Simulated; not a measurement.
# Sb2Lu2, PBE: a self-consistent calculation at fixed positions

Program: an electronic-structure code (development build), plane waves with its own PAW datasets. The cell is a crystal's, with a point defect. It was generated, and needn't be a real material.

## Input

Lengths are in Å, energies in eV and positions fractional. Keys for the starting density, mixing and convergence are left out.

```yaml
crystal:
  lattice:
    - [-3.18282, -0.00471, 3.174308]
    - [3.156083, -0.009792, 3.147571]
    - [-0.005083, 6.296666, -0.014502]
  atoms:
    - { symbol: Sb, position: [0.029797, 0.005975, 0.989127] }
    - { symbol: Lu, position: [0.540542, 0.489786, 0.489231] }
    - { symbol: Sb, position: [0.972732, 0.006587, 0.505881] }
    - { symbol: Lu, position: [0.519952, 0.502314, 0.015012] }
kpoints:
  mp_grid: { grid: [4, 4, 3], shift: [0.0, 0.0, 0.0] }
magnetization:
  spin_polarized: false
scf:
  occupations: { method: fermi_dirac }
  lower_state_search: "off"
hamiltonian:
  pseudopotentials: { kind: paw }
  xc: pbe
basis:
  ecutwfc: 420
```

## Result

- Free energy: -42434.5776 eV per cell, -10608.6444 eV per atom (its zero depends on the PAW datasets)
- Energy extrapolated to zero smearing: -42434.5397 eV per cell
- Valence electrons: 80
- k-points at the start of the run: 26
- Spin: not polarised

Electrons near each atom are the smooth valence density's integral over a sphere (radii in Å: Sb 1.40, Lu 1.40). The spheres may overlap, only waves up to 11 Å⁻¹ are summed, and the values aren't ionic charges.

| Atom | Electrons |
|---|---|
| Sb 1 | 13.14 |
| Lu 2 | 22.86 |
| Sb 3 | 13.16 |
| Lu 4 | 22.83 |

Long-wave Fourier components of the smooth valence density, as its integral over the cell times exp(-iG·r), in electrons:

| h k l | d, Å | Re | Im |
|---|---|---|---|
| 0 0 1 | 6.297 | -0.08 | -2.27 |
| 1 0 0 | 4.495 | -17.6 | 7.61 |
| 0 1 0 | 4.457 | -18.0 | -1.94 |
| 1 0 -1 | 3.662 | -1.08 | -10.2 |
| 1 0 1 | 3.655 | 0.15 | -2.05 |
| 0 1 -1 | 3.646 | 0.00 | -2.62 |
| 0 1 1 | 3.631 | -0.03 | 5.66 |
| 1 -1 0 | 3.169 | 52.5 | -6.96 |
| 1 1 0 | 3.161 | 52.9 | -6.68 |
| 0 0 2 | 3.148 | 53.2 | -0.33 |
| 1 -1 1 | 2.833 | 0.28 | -1.43 |
| 1 1 -1 | 2.830 | 0.28 | -0.33 |
| 1 -1 -1 | 2.829 | 1.29 | 2.09 |
| 1 1 1 | 2.820 | -0.41 | -3.91 |

This state isn't known to be the ground state.
